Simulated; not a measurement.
# F6TiAg, PBE0: a self-consistent calculation at fixed positions

Program: an electronic-structure code (development build), plane waves with its own PAW datasets. The cell matches entry 1509334 of the Crystallography Open Database, at 0.983 times its volume per atom.

## Input

Lengths are in Å, energies in eV and positions fractional. Keys for the starting density, mixing and convergence are left out.

```yaml
crystal:
  lattice:
    - [5.130973, 0.0, 0.0]
    - [-2.4464, 4.511338, 0.0]
    - [-0.125072, -2.98017, 4.79033]
  atoms:
    - { symbol: F, position: [0.5802, 0.4397, 0.7236] }
    - { symbol: F, position: [0.4198, 0.5603, 0.2764] }
    - { symbol: Ti, position: [0.5, 0.0, 0.5] }
    - { symbol: F, position: [0.2685, 0.8775, 0.7277] }
    - { symbol: F, position: [0.7315, 0.1225, 0.2723] }
    - { symbol: F, position: [0.8632, 0.1258, 0.7329] }
    - { symbol: F, position: [0.1368, 0.8742, 0.2671] }
    - { symbol: Ag, position: [0.0, 0.0, 0.0] }
kpoints:
  mp_grid: { grid: [3, 3, 2], shift: [0, 0, 0] }
magnetization:
  spin_polarized: false
scf:
  occupations: { method: fermi_dirac }
hamiltonian:
  pseudopotentials: { kind: paw }
  xc: pbe0
basis:
  ecutwfc: 420
```

## Result

The hybrid ran on the mesh above. Its free energy and density were then corrected to a 4×5×4 mesh, by adding the change that a PBE run showed between the two meshes.

- Free energy: -14944.9838 eV per cell, -1868.1230 eV per atom (its zero depends on the PAW datasets)
- Valence electrons: 73
- k-points at the start of the run: 10
- Spin: not polarised

Electrons near each atom are the smooth valence density's integral over a sphere (radii in Å: F 0.96, Ti 1.40, Ag 1.40). The spheres may overlap, only waves up to 11 Å⁻¹ are summed, and the values aren't ionic charges.

| Atom | Electrons |
|---|---|
| F 1 | 6.77 |
| F 2 | 6.77 |
| Ti 3 | 12.33 |
| F 4 | 6.75 |
| F 5 | 6.75 |
| F 6 | 6.74 |
| F 7 | 6.74 |
| Ag 8 | 17.85 |

Long-wave Fourier components of the smooth valence density, as the integral over the cell of the density times exp(-iG·r), in electrons:

| h k l | d, Å | Re | Im |
|---|---|---|---|
| 0 0 1 | 4.790 | 1.24 | 0.00 |
| 0 1 -1 | 4.297 | 1.32 | 0.00 |
| 1 0 0 | 4.296 | 2.07 | 0.00 |
| 1 -1 0 | 4.228 | 3.68 | 0.00 |
| 0 1 0 | 3.831 | 28.4 | 0.00 |
| 1 0 -1 | 3.830 | 26.6 | 0.00 |
| 1 -1 1 | 3.740 | 27.2 | 0.00 |
| 0 1 -2 | 2.803 | 14.2 | 0.00 |
| 1 0 1 | 2.803 | 16.9 | 0.00 |
| 1 -1 -1 | 2.800 | 14.4 | 0.00 |
| 1 1 -1 | 2.625 | 5.50 | 0.00 |
| 1 -2 1 | 2.565 | 3.39 | 0.00 |
| 2 -1 0 | 2.564 | 2.11 | 0.00 |
| 0 1 1 | 2.430 | 8.14 | 0.00 |

This state isn't known to be the ground state.
